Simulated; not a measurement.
# Se2Cu2, a composed functional: a self-consistent calculation at fixed positions

Program: an electronic-structure code (development build), plane waves with its own PAW datasets. The cell is a known structure type with other elements put in, at an estimated volume. It was generated, and needn't be a real material.

## Input

Lengths are in Å, energies in eV and positions fractional. Keys for the starting density, mixing and convergence are left out.

```yaml
crystal:
  lattice:
    - [1.74301346, 3.01898755, 0.0]
    - [-1.74301346, 3.01898755, 0.0]
    - [0.0, 0.0, 5.8457989]
  atoms:
    - { symbol: Se, position: [0.0, 0.0, 0.0] }
    - { symbol: Se, position: [0.0, 0.0, 0.5] }
    - { symbol: Cu, position: [0.3333, 0.3334, 0.25] }
    - { symbol: Cu, position: [0.6666, 0.6667, 0.75] }
kpoints:
  mp_grid: { grid: [6, 6, 3], shift: [0.0, 0.0, 0.0] }
magnetization:
  spin_polarized: false
scf:
  occupations: { method: gaussian, width: 0.0817 }
  lower_state_search: "off"
hamiltonian:
  pseudopotentials: { kind: paw }
  xc:
    exchange: { pbe: { weight: 1.0, kappa: 0.972, mu: 0.1672 } }
    correlation: { pbe: { weight: 1.0, beta: 0.0659 } }
basis:
  ecutwfc: 420
```

## Result

- Free energy: -24093.9312 eV per cell, -6023.4828 eV per atom (its zero depends on the PAW datasets)
- Energy extrapolated to zero smearing: -24093.9228 eV per cell
- Valence electrons: 70
- k-points at the start of the run: 26
- Spin: not polarised

Electrons near each atom are the smooth valence density's integral over a sphere (radii in Å: Se 1.40, Cu 1.40). The spheres may overlap, only waves up to 11 Å⁻¹ are summed, and the values aren't ionic charges.

| Atom | Electrons |
|---|---|
| Se 1 | 15.21 |
| Se 2 | 15.21 |
| Cu 3 | 18.69 |
| Cu 4 | 18.69 |

Long-wave Fourier components of the smooth valence density, as its integral over the cell times exp(-iG·r), in electrons:

| h k l | d, Å | Re | Im |
|---|---|---|---|
| 0 1 0 | 3.019 | 7.18 | 0.00 |
| 1 0 0 | 3.019 | 7.18 | 0.00 |
| 1 1 0 | 3.019 | 7.18 | 0.00 |
| 0 0 2 | 2.923 | -7.33 | 0.00 |
| 0 1 1 | 2.682 | -23.8 | 0.01 |
| 0 1 -1 | 2.682 | 23.8 | -0.01 |
| 1 0 1 | 2.682 | -23.8 | -0.01 |
| 1 0 -1 | 2.682 | 23.8 | 0.01 |
| 1 1 1 | 2.682 | 23.8 | 0.00 |
| 1 1 -1 | 2.682 | -23.8 | 0.00 |
| 0 1 2 | 2.100 | 28.1 | 0.00 |
| 0 1 -2 | 2.100 | 28.1 | 0.00 |
| 1 0 2 | 2.100 | 28.1 | 0.00 |
| 1 0 -2 | 2.100 | 28.1 | 0.00 |

This state isn't known to be the ground state.
